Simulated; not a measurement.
# Sn2Se3S, a composed functional: a self-consistent calculation at fixed positions

Program: an electronic-structure code (development build), plane waves with its own PAW datasets. The cell is a crystal's, with a point defect. It was generated, and needn't be a real material.

## Input

Lengths are in Å, energies in eV and positions fractional. Keys for the starting density, mixing and convergence are left out.

```yaml
crystal:
  lattice:
    - [5.57158, 3.206275, 0.010285]
    - [-1.861622, 3.213946, 0.004512]
    - [1.859627, 3.221183, 5.982938]
  atoms:
    - { symbol: Sn, position: [0.039623, 0.98655, 0.985856] }
    - { symbol: Sn, position: [0.501375, 0.494517, 0.996797] }
    - { symbol: Se, position: [0.041473, 0.364663, 0.244437] }
    - { symbol: S, position: [0.555693, 0.876799, 0.239693] }
    - { symbol: Se, position: [0.448061, 0.122205, 0.752511] }
    - { symbol: Se, position: [0.932504, 0.615635, 0.779844] }
kpoints:
  mp_grid: { grid: [3, 5, 3], shift: [0.5, 0.0, 0.0] }
magnetization:
  spin_polarized: false
scf:
  occupations: { method: fermi_dirac, width: 0.0971 }
  lower_state_search: "off"
hamiltonian:
  pseudopotentials: { kind: paw }
  xc: { exchange: { rpw86: 0.31, rpbe: 0.69 }, correlation: lyp }
basis:
  ecutwfc: 420
```

## Result

- Free energy: -29443.0090 eV per cell, -4907.1682 eV per atom (its zero depends on the PAW datasets)
- Energy extrapolated to zero smearing: -29443.0081 eV per cell
- Valence electrons: 82
- k-points at the start of the run: 23
- Spin: not polarised

Electrons near each atom are the smooth valence density's integral over a sphere (radii in Å: Sn 1.40, Se 1.40, S 1.32). The spheres may overlap, only waves up to 11 Å⁻¹ are summed, and the values aren't ionic charges.

| Atom | Electrons |
|---|---|
| Sn 1 | 12.56 |
| Sn 2 | 12.40 |
| Se 3 | 15.21 |
| S 4 | 5.33 |
| Se 5 | 15.33 |
| Se 6 | 15.28 |

Long-wave Fourier components of the smooth valence density, as its integral over the cell times exp(-iG·r), in electrons:

| h k l | d, Å | Re | Im |
|---|---|---|---|
| 0 0 1 | 5.976 | 27.2 | 10.4 |
| 1 0 1 | 5.669 | -0.95 | -10.8 |
| 1 0 0 | 5.654 | 8.29 | -3.47 |
| 0 1 1 | 3.549 | -7.95 | 7.58 |
| 0 1 0 | 3.544 | -5.87 | -6.53 |
| 1 0 2 | 3.391 | -8.87 | 3.37 |
| 1 0 -1 | 3.381 | 4.44 | 7.04 |
| 1 -1 0 | 3.220 | 0.44 | -10.8 |
| 2 0 1 | 3.214 | -4.50 | 2.35 |
| 1 1 1 | 3.212 | -1.37 | -8.69 |
| 0 0 2 | 2.988 | -18.2 | 4.98 |
| 1 -1 -1 | 2.835 | -16.8 | -1.80 |
| 2 0 2 | 2.834 | -14.5 | -7.33 |
| 1 -1 1 | 2.834 | 44.5 | -6.83 |

This state isn't known to be the ground state.
